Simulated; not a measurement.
# O2H2Ca, PBE0: a self-consistent calculation at fixed positions

Program: an electronic-structure code (development build), plane waves with its own PAW datasets. The cell matches entry 1001769 of the Crystallography Open Database, at 0.978 times its volume per atom.

## Input

Lengths are in Å, energies in eV and positions fractional. Keys for the starting density, mixing and convergence are left out.

```yaml
crystal:
  lattice:
    - [3.5629, 0.0, 0.0]
    - [-1.78145, 3.085567, 0.0]
    - [0.0, 0.0, 4.875286]
  atoms:
    - { symbol: O, position: [0.3333, 0.6667, 0.7659] }
    - { symbol: O, position: [0.6667, 0.3333, 0.2341] }
    - { symbol: H, position: [0.3333, 0.6667, 0.5715] }
    - { symbol: H, position: [0.6667, 0.3333, 0.4285] }
    - { symbol: Ca, position: [0.0, 0.0, 0.0] }
kpoints:
  mp_grid: { grid: [4, 4, 2], shift: [0, 0, 0] }
magnetization:
  spin_polarized: false
scf:
  occupations: { method: fermi_dirac }
hamiltonian:
  pseudopotentials: { kind: paw }
  xc: pbe0
basis:
  ecutwfc: 420
```

## Result

The hybrid ran on the mesh above. Its free energy and density were then corrected to a 6×6×4 mesh, by adding the change that a PBE run showed between the two meshes.

- Free energy: -2988.9099 eV per cell, -597.7820 eV per atom (its zero depends on the PAW datasets)
- Valence electrons: 24
- k-points at the start of the run: 14
- Spin: not polarised

Electrons near each atom are the smooth valence density's integral over a sphere (radii in Å: O 0.95, H 0.66, Ca 1.40). The spheres may overlap, only waves up to 11 Å⁻¹ are summed, and the values aren't ionic charges.

| Atom | Electrons |
|---|---|
| O 1 | 5.91 |
| O 2 | 5.91 |
| H 3 | 1.11 |
| H 4 | 1.11 |
| Ca 5 | 8.58 |

Long-wave Fourier components of the smooth valence density, as its integral over the cell times exp(-iG·r), in electrons:

| h k l | d, Å | Re | Im |
|---|---|---|---|
| 0 0 1 | 4.875 | 7.46 | 0.00 |
| 0 1 0 | 3.086 | 0.57 | 0.00 |
| 1 0 0 | 3.086 | 0.57 | 0.00 |
| 1 -1 0 | 3.086 | 0.57 | 0.00 |
| 1 0 1 | 2.607 | 12.5 | 0.00 |
| 1 0 -1 | 2.607 | -2.51 | 0.00 |
| 0 1 1 | 2.607 | -2.51 | 0.00 |
| 0 1 -1 | 2.607 | 12.5 | 0.00 |
| 1 -1 1 | 2.607 | -2.51 | 0.00 |
| 1 -1 -1 | 2.607 | 12.5 | 0.00 |
| 0 0 2 | 2.438 | -2.62 | 0.00 |
| 0 1 2 | 1.913 | 5.47 | 0.00 |
| 0 1 -2 | 1.913 | 6.57 | 0.00 |
| 1 0 2 | 1.913 | 6.57 | 0.00 |

This state isn't known to be the ground state.
